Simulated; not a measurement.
# Li3LaBi2Ca2H2Br2, a composed functional: a self-consistent calculation at fixed positions

Program: an electronic-structure code (development build), plane waves with its own PAW datasets. The cell is a stack of two films. It was generated, and needn't be a real material.

## Input

Lengths are in Å, energies in eV and positions fractional. Keys for the starting density, mixing and convergence are left out.

```yaml
crystal:
  lattice:
    - [8.340929, -0.060812, 0.034816]
    - [-0.586888, -4.319425, -0.003176]
    - [0.034379, 0.001184, 8.593071]
  atoms:
    - { symbol: Li, position: [0.358752, 0.962255, 0.370911] }
    - { symbol: Li, position: [0.072971, 0.302924, 0.383355] }
    - { symbol: Li, position: [0.340919, 0.397116, 0.159011] }
    - { symbol: La, position: [0.696427, 0.616467, 0.391498] }
    - { symbol: Bi, position: [0.070862, 0.75985, 0.195609] }
    - { symbol: Bi, position: [0.586339, 0.077467, 0.085834] }
    - { symbol: Ca, position: [0.410846, 0.869328, 0.657927] }
    - { symbol: Ca, position: [0.129209, 0.376504, 0.846054] }
    - { symbol: H, position: [0.264186, 0.298825, 0.636161] }
    - { symbol: H, position: [0.258157, 0.860506, 0.848459] }
    - { symbol: Br, position: [0.937573, 0.83008, 0.677757] }
    - { symbol: Br, position: [0.585562, 0.333665, 0.848805] }
kpoints:
  mp_grid: { grid: [2, 4, 2], shift: [0.0, 0.5, 0.0] }
magnetization:
  spin_polarized: false
scf:
  occupations: { method: fermi_dirac }
  lower_state_search: "off"
hamiltonian:
  pseudopotentials: { kind: paw }
  xc: { exchange: b88, correlation: pbe }
total_charge: 2
basis:
  ecutwfc: 420
```

## Result

- Free energy: -41051.9234 eV per cell, -3420.9936 eV per atom (its zero depends on the PAW datasets)
- Energy extrapolated to zero smearing: -41051.8168 eV per cell
- Valence electrons: 84
- k-points at the start of the run: 8
- Spin: not polarised

Electrons near each atom are the smooth valence density's integral over a sphere (radii in Å: Li 1.40, La 1.40, Bi 1.40, Ca 1.40, H 0.66, Br 1.40). The spheres may overlap, only waves up to 11 Å⁻¹ are summed, and the values aren't ionic charges.

| Atom | Electrons |
|---|---|
| Li 1 | 2.58 |
| Li 2 | 2.54 |
| Li 3 | 2.57 |
| La 4 | 8.03 |
| Bi 5 | 12.82 |
| Bi 6 | 12.92 |
| Ca 7 | 8.42 |
| Ca 8 | 8.31 |
| H 9 | 0.62 |
| H 10 | 0.65 |
| Br 11 | 6.02 |
| Br 12 | 6.23 |

Long-wave Fourier components of the smooth valence density, as its integral over the cell times exp(-iG·r), in electrons:

| h k l | d, Å | Re | Im |
|---|---|---|---|
| 0 0 1 | 8.593 | 7.69 | -4.70 |
| 1 0 0 | 8.273 | -4.14 | -3.37 |
| 1 0 1 | 5.984 | 2.29 | -4.46 |
| 1 0 -1 | 5.936 | -7.59 | 1.83 |
| 0 1 0 | 4.324 | 5.27 | 7.47 |
| 0 0 2 | 4.296 | -13.3 | -6.94 |
| 2 0 0 | 4.136 | 12.8 | -19.8 |
| 1 -1 0 | 4.050 | -11.4 | -9.19 |
| 0 1 -1 | 3.863 | -4.38 | -9.28 |
| 0 1 1 | 3.862 | 9.10 | -12.7 |
| 1 0 2 | 3.825 | -13.0 | 14.1 |
| 1 0 -2 | 3.800 | -9.16 | 4.79 |
| 2 0 1 | 3.739 | -5.24 | -17.2 |
| 2 0 -1 | 3.715 | 17.3 | -15.8 |

This state isn't known to be the ground state.
